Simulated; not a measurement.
# Hf5As4, PBE: a self-consistent calculation at fixed positions

Program: an electronic-structure code (development build), plane waves with its own PAW datasets. The cell is a known structure type with other elements put in, then strained and with its atoms displaced. It was generated, and needn't be a real material.

## Input

Lengths are in Å, energies in eV and positions fractional. Keys for the starting density, mixing and convergence are left out.

```yaml
crystal:
  lattice:
    - [-0.009641, -0.007122, 3.509875]
    - [4.894268, -4.934603, 1.751338]
    - [4.959741, 4.990434, -1.778881]
  atoms:
    - { symbol: Hf, position: [0.001357, 0.991212, 0.00381] }
    - { symbol: As, position: [0.283167, 0.765163, 0.339227] }
    - { symbol: As, position: [0.048882, 0.66147, 0.764577] }
    - { symbol: As, position: [0.718767, 0.2275, 0.664532] }
    - { symbol: As, position: [0.961755, 0.344927, 0.231033] }
    - { symbol: Hf, position: [0.375341, 0.932494, 0.67684] }
    - { symbol: Hf, position: [0.30297, 0.32813, 0.939559] }
    - { symbol: Hf, position: [0.634221, 0.068338, 0.319966] }
    - { symbol: Hf, position: [0.676456, 0.675344, 0.058934] }
kpoints:
  mp_grid: { grid: [5, 3, 3], shift: [0.0, 0.0, 0.5] }
magnetization:
  spin_polarized: false
scf:
  occupations: { method: fermi_dirac }
  lower_state_search: "off"
hamiltonian:
  pseudopotentials: { kind: paw }
  xc: pbe
basis:
  ecutwfc: 420
```

## Result

- Free energy: -98036.3490 eV per cell, -10892.9277 eV per atom (its zero depends on the PAW datasets)
- Energy extrapolated to zero smearing: -98036.2250 eV per cell
- Valence electrons: 190
- k-points at the start of the run: 23
- Spin: not polarised

Electrons near each atom are the smooth valence density's integral over a sphere (radii in Å: Hf 1.40, As 1.40). The spheres may overlap, only waves up to 11 Å⁻¹ are summed, and the values aren't ionic charges.

| Atom | Electrons |
|---|---|
| Hf 1 | 24.41 |
| As 2 | 14.35 |
| As 3 | 14.43 |
| As 4 | 14.38 |
| As 5 | 14.41 |
| Hf 6 | 24.28 |
| Hf 7 | 24.26 |
| Hf 8 | 24.25 |
| Hf 9 | 24.33 |

Long-wave Fourier components of the smooth valence density, as its integral over the cell times exp(-iG·r), in electrons:

| h k l | d, Å | Re | Im |
|---|---|---|---|
| 0 0 1 | 7.030 | 36.1 | -0.36 |
| 0 1 0 | 6.951 | 33.4 | 1.83 |
| 0 1 -1 | 4.959 | -15.5 | 0.81 |
| 0 1 1 | 4.927 | -18.9 | 0.84 |
| 0 0 2 | 3.515 | -8.30 | -1.52 |
| 0 2 0 | 3.475 | -8.12 | 1.83 |
| 1 1 -1 | 3.313 | -4.65 | 0.41 |
| 1 0 -1 | 3.312 | -3.93 | -0.45 |
| 1 0 0 | 3.304 | -4.94 | -0.98 |
| 1 1 0 | 3.301 | -3.26 | 0.65 |
| 0 1 -2 | 3.145 | -15.9 | 3.38 |
| 0 1 2 | 3.128 | 6.67 | 0.05 |
| 0 2 -1 | 3.123 | 10.0 | 3.84 |
| 0 2 1 | 3.107 | -13.8 | 1.91 |

This state isn't known to be the ground state.
